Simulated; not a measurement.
# Mg2Zn2Ag4, PBE: a self-consistent calculation at fixed positions

Program: an electronic-structure code (development build), plane waves with its own PAW datasets. The cell is strained, with displaced atoms. It was generated, and needn't be a real material.

## Input

Lengths are in Å, energies in eV and positions fractional. Keys for the starting density, mixing and convergence are left out.

```yaml
crystal:
  lattice:
    - [-6.262491, 3.002446, 3.098649]
    - [3.156584, 0.047799, 3.101526]
    - [3.239969, 3.255477, -0.035585]
  atoms:
    - { symbol: Mg, position: [0.024081, 0.042804, 0.919373] }
    - { symbol: Mg, position: [0.508734, 0.48311, 0.497948] }
    - { symbol: Zn, position: [0.2836, 0.699464, 0.788353] }
    - { symbol: Zn, position: [0.721026, 0.181845, 0.259393] }
    - { symbol: Ag, position: [0.147139, 0.371027, 0.434005] }
    - { symbol: Ag, position: [0.620993, 0.92012, 0.839802] }
    - { symbol: Ag, position: [0.363385, 0.144495, 0.108041] }
    - { symbol: Ag, position: [0.86388, 0.622506, 0.623866] }
kpoints:
  mp_grid: { grid: [3, 5, 5], shift: [0.0, 0.0, 0.5] }
magnetization:
  spin_polarized: false
scf:
  occupations: { method: fermi_dirac, width: 0.0105 }
  lower_state_search: "off"
hamiltonian:
  pseudopotentials: { kind: paw }
  xc: pbe
basis:
  ecutwfc: 420
```

## Result

- Free energy: -40846.7042 eV per cell, -5105.8380 eV per atom (its zero depends on the PAW datasets)
- Energy extrapolated to zero smearing: -40846.7039 eV per cell
- Valence electrons: 120
- k-points at the start of the run: 38
- Spin: not polarised

Electrons near each atom are the smooth valence density's integral over a sphere (radii in Å: Mg 1.40, Zn 1.40, Ag 1.40). The spheres may overlap, only waves up to 11 Å⁻¹ are summed, and the values aren't ionic charges.

| Atom | Electrons |
|---|---|
| Mg 1 | 9.42 |
| Mg 2 | 9.38 |
| Zn 3 | 11.62 |
| Zn 4 | 11.43 |
| Ag 5 | 18.27 |
| Ag 6 | 18.34 |
| Ag 7 | 18.40 |
| Ag 8 | 18.21 |

Long-wave Fourier components of the smooth valence density, as its integral over the cell times exp(-iG·r), in electrons:

| h k l | d, Å | Re | Im |
|---|---|---|---|
| 1 0 0 | 7.133 | -6.53 | -2.77 |
| 0 0 1 | 3.894 | -3.94 | 11.1 |
| 1 -1 -1 | 3.848 | 2.24 | -2.42 |
| 0 1 0 | 3.760 | 1.94 | -7.42 |
| 1 0 -1 | 3.723 | -4.69 | -8.46 |
| 0 1 1 | 3.667 | 3.06 | -2.21 |
| 1 -1 0 | 3.596 | -0.20 | 6.01 |
| 2 0 0 | 3.566 | -9.28 | -2.37 |
| 1 0 1 | 3.177 | -19.6 | -0.67 |
| 2 -1 -1 | 3.162 | -22.4 | -15.7 |
| 1 1 0 | 3.109 | -21.8 | 7.60 |
| 2 0 -1 | 2.915 | 1.28 | -0.35 |
| 1 1 1 | 2.880 | 8.43 | -3.10 |
| 2 -1 0 | 2.848 | 9.68 | -7.65 |

This state isn't known to be the ground state.
